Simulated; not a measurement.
# Sb3CuHf2, r2SCAN with spin-orbit coupling: a self-consistent calculation at fixed positions

Program: an electronic-structure code (development build), plane waves with its own PAW datasets. The cell is strained, with displaced atoms. It was generated, and needn't be a real material.

## Input

Lengths are in Å, energies in eV and positions fractional. Keys for the starting density, mixing and convergence are left out.

```yaml
crystal:
  lattice:
    - [3.981749, 0.016104, 0.000315]
    - [0.016104, 3.944032, -0.012293]
    - [0.000689, -0.026943, 8.570778]
  atoms:
    - { symbol: Sb, position: [0.471937, 0.474188, 0.964265] }
    - { symbol: Cu, position: [0.013977, 0.046844, 0.976303] }
    - { symbol: Hf, position: [0.969582, 0.436496, 0.744044] }
    - { symbol: Hf, position: [0.550625, 0.030567, 0.271834] }
    - { symbol: Sb, position: [0.024767, 0.571088, 0.385022] }
    - { symbol: Sb, position: [0.507393, 0.955519, 0.621177] }
kpoints:
  mp_grid: { grid: [5, 5, 2], shift: [0.0, 0.5, 0.5] }
magnetization:
  noncollinear: true
  spin_orbit: true
scf:
  occupations: { method: fermi_dirac }
hamiltonian:
  pseudopotentials: { kind: paw_fr }
  xc: r2scan
basis:
  ecutwfc: 500
```

## Result

- Free energy: -57510.6721 eV per cell, -9585.1120 eV per atom (its zero depends on the PAW datasets)
- Energy extrapolated to zero smearing: -57510.6192 eV per cell
- Valence electrons: 116
- k-points at the start of the run: 25
- Spin: spinor wavefunctions, with every site's spin moment under 0.01 μB

Electrons near each atom are the smooth valence density's integral over a sphere (radii in Å: Sb 1.40, Cu 1.40, Hf 1.40). The spheres may overlap, only waves up to 11 Å⁻¹ are summed, and the values aren't ionic charges.

| Atom | Electrons |
|---|---|
| Sb 1 | 13.35 |
| Cu 2 | 18.61 |
| Hf 3 | 24.09 |
| Hf 4 | 23.79 |
| Sb 5 | 13.27 |
| Sb 6 | 13.27 |

Long-wave Fourier components of the smooth valence density, as its integral over the cell times exp(-iG·r), in electrons:

| h k l | d, Å | Re | Im |
|---|---|---|---|
| 0 0 1 | 8.571 | 6.90 | 6.45 |
| 0 0 2 | 4.285 | -13.0 | 13.8 |
| 1 0 0 | 3.982 | 6.04 | 5.69 |
| 0 1 0 | 3.944 | 6.50 | -10.5 |
| 1 0 1 | 3.611 | 8.82 | 20.2 |
| 1 0 -1 | 3.611 | 5.80 | -26.7 |
| 0 1 -1 | 3.591 | -3.05 | 12.9 |
| 0 1 1 | 3.574 | 8.72 | -34.2 |
| 1 0 2 | 2.917 | 7.07 | 1.01 |
| 1 0 -2 | 2.917 | 3.95 | -23.2 |
| 0 1 -2 | 2.911 | 3.59 | 15.0 |
| 0 1 2 | 2.893 | 5.36 | -5.00 |
| 0 0 3 | 2.857 | 38.5 | 9.56 |
| 1 1 0 | 2.813 | -22.3 | -0.88 |

This state isn't known to be the ground state.
